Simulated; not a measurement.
# SmInOs4, PBE: a self-consistent calculation at fixed positions

Program: an electronic-structure code (development build), plane waves with its own PAW datasets. The cell is a known structure type with other elements put in, then strained and with its atoms displaced. It was generated, and needn't be a real material.

## Input

Lengths are in Å, energies in eV and positions fractional. Keys for the starting density, mixing and convergence are left out.

```yaml
crystal:
  lattice:
    - [-0.012793, 3.840146, 3.784496]
    - [3.73766, 0.09371, 3.677993]
    - [3.87045, 3.866433, -0.03908]
  atoms:
    - { symbol: Sm, position: [0.746838, 0.75002, 0.732267] }
    - { symbol: In, position: [0.986727, 0.033157, 0.000687] }
    - { symbol: Os, position: [0.403971, 0.388631, 0.344072] }
    - { symbol: Os, position: [0.8904, 0.37352, 0.358522] }
    - { symbol: Os, position: [0.370989, 0.361801, 0.907586] }
    - { symbol: Os, position: [0.365616, 0.881051, 0.353403] }
kpoints:
  mp_grid: { grid: [4, 4, 4], shift: [0.0, 0.5, 0.5] }
magnetization:
  spin_polarized: false
scf:
  occupations: { method: fermi_dirac }
  lower_state_search: "off"
hamiltonian:
  pseudopotentials: { kind: paw }
  xc: pbe
basis:
  ecutwfc: 420
```

## Result

- Free energy: -59375.1231 eV per cell, -9895.8538 eV per atom (its zero depends on the PAW datasets)
- Energy extrapolated to zero smearing: -59374.7674 eV per cell
- Valence electrons: 93
- k-points at the start of the run: 32
- Spin: not polarised

Electrons near each atom are the smooth valence density's integral over a sphere (radii in Å: Sm 1.40, In 1.40, Os 1.40). The spheres may overlap, only waves up to 11 Å⁻¹ are summed, and the values aren't ionic charges.

| Atom | Electrons |
|---|---|
| Sm 1 | 13.85 |
| In 2 | 11.47 |
| Os 3 | 14.99 |
| Os 4 | 14.96 |
| Os 5 | 15.00 |
| Os 6 | 15.05 |

Long-wave Fourier components of the smooth valence density, as its integral over the cell times exp(-iG·r), in electrons:

| h k l | d, Å | Re | Im |
|---|---|---|---|
| 0 0 1 | 4.450 | -3.12 | -11.0 |
| 1 0 0 | 4.411 | -7.50 | -4.51 |
| 1 1 1 | 4.389 | -7.05 | 2.90 |
| 0 1 0 | 4.247 | -6.99 | -7.70 |
| 0 1 1 | 3.807 | -4.49 | -3.07 |
| 1 0 1 | 3.804 | -5.75 | -0.72 |
| 1 1 0 | 3.748 | -0.65 | -1.73 |
| 1 1 2 | 2.735 | 14.4 | 5.83 |
| 1 0 -1 | 2.724 | 14.3 | -4.02 |
| 2 1 1 | 2.696 | 14.4 | 4.73 |
| 1 -1 0 | 2.649 | 13.9 | 0.94 |
| 0 1 -1 | 2.645 | 14.0 | -6.03 |
| 1 2 1 | 2.620 | 13.7 | -0.77 |
| 0 1 2 | 2.334 | 15.8 | -16.6 |

This state isn't known to be the ground state.
